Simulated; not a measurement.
# Zn2Mn4O8, a composed functional: a self-consistent calculation at fixed positions

Program: an electronic-structure code (development build), plane waves with its own PAW datasets. The cell is a known structure type with other elements put in, at an estimated volume. It was generated, and needn't be a real material.

## Input

Lengths are in Å, energies in eV and positions fractional. Keys for the starting density, mixing and convergence are left out.

```yaml
crystal:
  lattice:
    - [0.0, 4.27154177, 4.27154177]
    - [4.27154177, 0.0, 4.27154177]
    - [4.27154177, 4.27154177, 0.0]
  atoms:
    - { symbol: Zn, position: [0.125, 0.125, 0.125] }
    - { symbol: Zn, position: [0.875, 0.875, 0.875] }
    - { symbol: Mn, position: [0.5, 0.5, 0.5] }
    - { symbol: Mn, position: [0.0, 0.5, 0.5] }
    - { symbol: Mn, position: [0.5, 0.5, 0.0] }
    - { symbol: Mn, position: [0.5, 0.0, 0.5] }
    - { symbol: O, position: [0.2605, 0.2605, 0.2605] }
    - { symbol: O, position: [0.2815, 0.7395, 0.7395] }
    - { symbol: O, position: [0.2605, 0.2605, 0.7185] }
    - { symbol: O, position: [0.7395, 0.2815, 0.7395] }
    - { symbol: O, position: [0.7185, 0.2605, 0.2605] }
    - { symbol: O, position: [0.7395, 0.7395, 0.7395] }
    - { symbol: O, position: [0.2605, 0.7185, 0.2605] }
    - { symbol: O, position: [0.7395, 0.7395, 0.2815] }
kpoints:
  mp_grid: { grid: [4, 4, 4], shift: [0.0, 0.0, 0.0] }
magnetization:
  spin_polarized: false
scf:
  occupations: { method: cold, width: 0.2059 }
  lower_state_search: "off"
hamiltonian:
  pseudopotentials: { kind: paw }
  xc: { exchange: rpbe, correlation: pbe }
basis:
  ecutwfc: 420
```

## Result

- Free energy: -26813.6369 eV per cell, -1915.2598 eV per atom (its zero depends on the PAW datasets)
- Energy extrapolated to zero smearing: -26813.5957 eV per cell
- Valence electrons: 132
- k-points at the start of the run: 8
- Spin: not polarised

Electrons near each atom are the smooth valence density's integral over a sphere (radii in Å: Zn 1.40, Mn 1.40, O 0.95). The spheres may overlap, only waves up to 11 Å⁻¹ are summed, and the values aren't ionic charges.

| Atom | Electrons |
|---|---|
| Zn 1 | 11.56 |
| Zn 2 | 11.56 |
| Mn 3 | 14.81 |
| Mn 4 | 14.81 |
| Mn 5 | 14.81 |
| Mn 6 | 14.81 |
| O 7 | 5.65 |
| O 8 | 5.65 |
| O 9 | 5.65 |
| O 10 | 5.65 |
| O 11 | 5.65 |
| O 12 | 5.65 |
| O 13 | 5.65 |
| O 14 | 5.65 |

Long-wave Fourier components of the smooth valence density, as the integral over the cell of the density times exp(-iG·r), in electrons:

| h k l | d, Å | Re | Im |
|---|---|---|---|
| 0 0 1 | 4.932 | -15.3 | 0.00 |
| 0 1 0 | 4.932 | -15.3 | 0.00 |
| 1 0 0 | 4.932 | -15.3 | 0.00 |
| 1 1 1 | 4.932 | 15.3 | 0.00 |
| 0 1 -1 | 3.020 | 17.4 | 0.00 |
| 1 0 -1 | 3.020 | 17.4 | 0.00 |
| 1 1 2 | 3.020 | -17.4 | 0.00 |
| 1 2 1 | 3.020 | -17.4 | 0.00 |
| 1 -1 0 | 3.020 | 17.4 | 0.00 |
| 2 1 1 | 3.020 | -17.4 | 0.00 |
| 0 1 2 | 2.576 | -28.5 | 0.00 |
| 0 2 1 | 2.576 | -28.5 | 0.00 |
| 1 0 2 | 2.576 | -28.5 | 0.00 |
| 1 1 -1 | 2.576 | 28.5 | 0.00 |

This state isn't known to be the ground state. Spin polarisation was switched off, and a magnetic state may lie much lower.
